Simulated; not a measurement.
# Zn2Si2Eu, r2SCAN: a self-consistent calculation at fixed positions

Program: an electronic-structure code (development build), plane waves with its own PAW datasets. The cell is a crystal's, with a point defect. It was generated, and needn't be a real material.

## Input

Lengths are in Å, energies in eV and positions fractional. Keys for the starting density, mixing and convergence are left out.

```yaml
crystal:
  lattice:
    - [2.155058, 3.716196, 0.033809]
    - [-2.170914, 3.725351, 0.028219]
    - [0.011195, 0.071724, 8.641923]
  atoms:
    - { symbol: Zn, position: [0.282412, 0.339095, 0.277708] }
    - { symbol: Zn, position: [0.684796, 0.685245, 0.740198] }
    - { symbol: Si, position: [0.322328, 0.263796, 0.732504] }
    - { symbol: Si, position: [0.685222, 0.579324, 0.238308] }
    - { symbol: Eu, position: [0.907546, 0.068805, 0.021529] }
kpoints:
  mp_grid: { grid: [5, 5, 2], shift: [0.5, 0.0, 0.0] }
magnetization:
  spin_polarized: false
scf:
  occupations: { method: fermi_dirac }
  lower_state_search: standard
hamiltonian:
  pseudopotentials: { kind: paw }
  xc: r2scan
basis:
  ecutwfc: 500
```

## Result

- Free energy: -16700.8936 eV per cell, -3340.1787 eV per atom (its zero depends on the PAW datasets)
- Energy extrapolated to zero smearing: -16700.8051 eV per cell
- Valence electrons: 49
- k-points at the start of the run: 26
- Spin: not polarised

Electrons near each atom are the smooth valence density's integral over a sphere (radii in Å: Zn 1.40, Si 1.40, Eu 1.40). The spheres may overlap, only waves up to 11 Å⁻¹ are summed, and the values aren't ionic charges.

| Atom | Electrons |
|---|---|
| Zn 1 | 11.27 |
| Zn 2 | 11.33 |
| Si 3 | 3.16 |
| Si 4 | 3.30 |
| Eu 5 | 14.65 |

Long-wave Fourier components of the smooth valence density, as its integral over the cell times exp(-iG·r), in electrons:

| h k l | d, Å | Re | Im |
|---|---|---|---|
| 0 0 1 | 8.641 | 12.6 | -1.97 |
| 0 0 2 | 4.321 | -11.5 | -2.00 |
| 0 1 0 | 3.747 | -0.08 | -5.02 |
| 1 0 0 | 3.733 | 2.42 | 5.80 |
| 1 1 0 | 3.720 | -3.63 | 0.40 |
| 0 1 1 | 3.445 | -3.81 | -2.34 |
| 1 0 1 | 3.440 | -4.08 | 4.03 |
| 1 1 1 | 3.438 | 22.6 | -1.73 |
| 0 1 -1 | 3.430 | 24.7 | -4.56 |
| 1 0 -1 | 3.414 | 22.6 | 10.1 |
| 1 1 -1 | 3.397 | 1.27 | 2.98 |
| 0 0 3 | 2.880 | 13.9 | -4.55 |
| 1 1 2 | 2.843 | 18.2 | -1.28 |
| 1 0 2 | 2.840 | 17.8 | 2.81 |

This state isn't known to be the ground state.
